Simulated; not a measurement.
# IO2H2, PBE: a self-consistent calculation at fixed positions

Program: an electronic-structure code (development build), plane waves with its own PAW datasets. The cell is a crystal's, with a point defect. It was generated, and needn't be a real material.

## Input

Lengths are in Å, energies in eV and positions fractional. Keys for the starting density, mixing and convergence are left out.

```yaml
crystal:
  lattice:
    - [2.004744, 3.31363, 0.005018]
    - [-1.95243, 3.283426, -0.068278]
    - [0.101035, -0.050346, 5.388746]
  atoms:
    - { symbol: I, position: [0.981512, 0.998597, 0.010957] }
    - { symbol: O, position: [0.342314, 0.321687, 0.223063] }
    - { symbol: O, position: [0.663292, 0.661946, 0.761524] }
    - { symbol: H, position: [0.32293, 0.334989, 0.441233] }
    - { symbol: H, position: [0.65506, 0.66282, 0.556046] }
kpoints:
  mp_grid: { grid: [5, 5, 4], shift: [0.0, 0.5, 0.5] }
magnetization:
  spin_polarized: false
scf:
  occupations: { method: fermi_dirac, width: 0.0854 }
  lower_state_search: "off"
hamiltonian:
  pseudopotentials: { kind: paw }
  xc: pbe
basis:
  ecutwfc: 420
```

## Result

- Free energy: -8674.2148 eV per cell, -1734.8430 eV per atom (its zero depends on the PAW datasets)
- Energy extrapolated to zero smearing: -8674.1817 eV per cell
- Valence electrons: 31
- k-points at the start of the run: 50
- Spin: not polarised

Electrons near each atom are the smooth valence density's integral over a sphere (radii in Å: I 1.40, O 0.95, H 0.66). The spheres may overlap, only waves up to 11 Å⁻¹ are summed, and the values aren't ionic charges.

| Atom | Electrons |
|---|---|
| I 1 | 14.76 |
| O 2 | 5.52 |
| O 3 | 5.55 |
| H 4 | 0.66 |
| H 5 | 0.76 |

Long-wave Fourier components of the smooth valence density, as its integral over the cell times exp(-iG·r), in electrons:

| h k l | d, Å | Re | Im |
|---|---|---|---|
| 0 0 1 | 5.385 | 13.8 | -0.87 |
| 1 0 0 | 3.416 | 5.39 | 1.35 |
| 0 1 0 | 3.368 | 5.82 | -0.11 |
| 1 1 0 | 3.298 | 5.68 | 1.11 |
| 1 0 1 | 2.914 | 2.09 | 0.20 |
| 0 1 -1 | 2.911 | 17.5 | 0.79 |
| 1 0 -1 | 2.856 | 16.8 | 1.38 |
| 1 1 -1 | 2.837 | 1.58 | 1.96 |
| 0 1 1 | 2.803 | 1.75 | -1.36 |
| 1 1 1 | 2.788 | 16.9 | 1.13 |
| 0 0 2 | 2.693 | 1.56 | -2.00 |
| 0 1 -2 | 2.147 | 10.7 | 0.83 |
| 1 0 2 | 2.138 | 9.30 | 0.02 |
| 1 1 -2 | 2.106 | 8.52 | 1.69 |

This state isn't known to be the ground state.
